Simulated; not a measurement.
# Au2UIn, PBE: a self-consistent calculation at fixed positions

Program: an electronic-structure code (development build), plane waves with its own PAW datasets. The cell matches entry 1510434 of the Crystallography Open Database, at 1.034 times its volume per atom.

## Input

Lengths are in Å, energies in eV and positions fractional. Keys for the starting density, mixing and convergence are left out.

```yaml
crystal:
  lattice:
    - [0.0, 3.523347, 3.523347]
    - [3.523347, 0.0, 3.523347]
    - [3.523347, 3.523347, 0.0]
  atoms:
    - { symbol: Au, position: [0.25, 0.25, 0.25] }
    - { symbol: Au, position: [0.75, 0.75, 0.75] }
    - { symbol: U, position: [0.5, 0.5, 0.5] }
    - { symbol: In, position: [0.0, 0.0, 0.0] }
kpoints:
  mp_grid: { grid: [5, 5, 5], shift: [0.0, 0.0, 0.0] }
magnetization:
  spin_polarized: false
scf:
  occupations: { method: fermi_dirac }
  lower_state_search: "off"
hamiltonian:
  pseudopotentials: { kind: paw }
  xc: pbe
basis:
  ecutwfc: 420
```

## Result

- Free energy: -45987.8645 eV per cell, -11496.9661 eV per atom (its zero depends on the PAW datasets)
- Energy extrapolated to zero smearing: -45987.7031 eV per cell
- Valence electrons: 65
- k-points at the start of the run: 10
- Spin: not polarised

Electrons near each atom are the smooth valence density's integral over a sphere (radii in Å: Au 1.40, U 1.40, In 1.40). The spheres may overlap, only waves up to 11 Å⁻¹ are summed, and the values aren't ionic charges.

| Atom | Electrons |
|---|---|
| Au 1 | 17.92 |
| Au 2 | 17.92 |
| U 3 | 10.84 |
| In 4 | 11.47 |

Long-wave Fourier components of the smooth valence density, as the integral over the cell of the density times exp(-iG·r), in electrons:

| h k l | d, Å | Re | Im |
|---|---|---|---|
| 1 1 1 | 4.068 | 1.32 | 0.00 |
| 0 0 1 | 4.068 | 1.32 | 0.00 |
| 0 1 0 | 4.068 | 1.32 | 0.00 |
| 1 0 0 | 4.068 | 1.32 | 0.00 |
| 0 1 1 | 3.523 | -11.1 | 0.00 |
| 1 0 1 | 3.523 | -11.1 | 0.00 |
| 1 1 0 | 3.523 | -11.1 | 0.00 |
| 1 2 1 | 2.491 | 29.3 | 0.00 |
| 2 1 1 | 2.491 | 29.3 | 0.00 |
| 0 1 -1 | 2.491 | 29.3 | 0.00 |
| 1 0 -1 | 2.491 | 29.3 | 0.00 |
| 1 1 2 | 2.491 | 29.3 | 0.00 |
| 1 -1 0 | 2.491 | 29.3 | 0.00 |
| 1 2 2 | 2.125 | 2.65 | 0.00 |

This state isn't known to be the ground state.
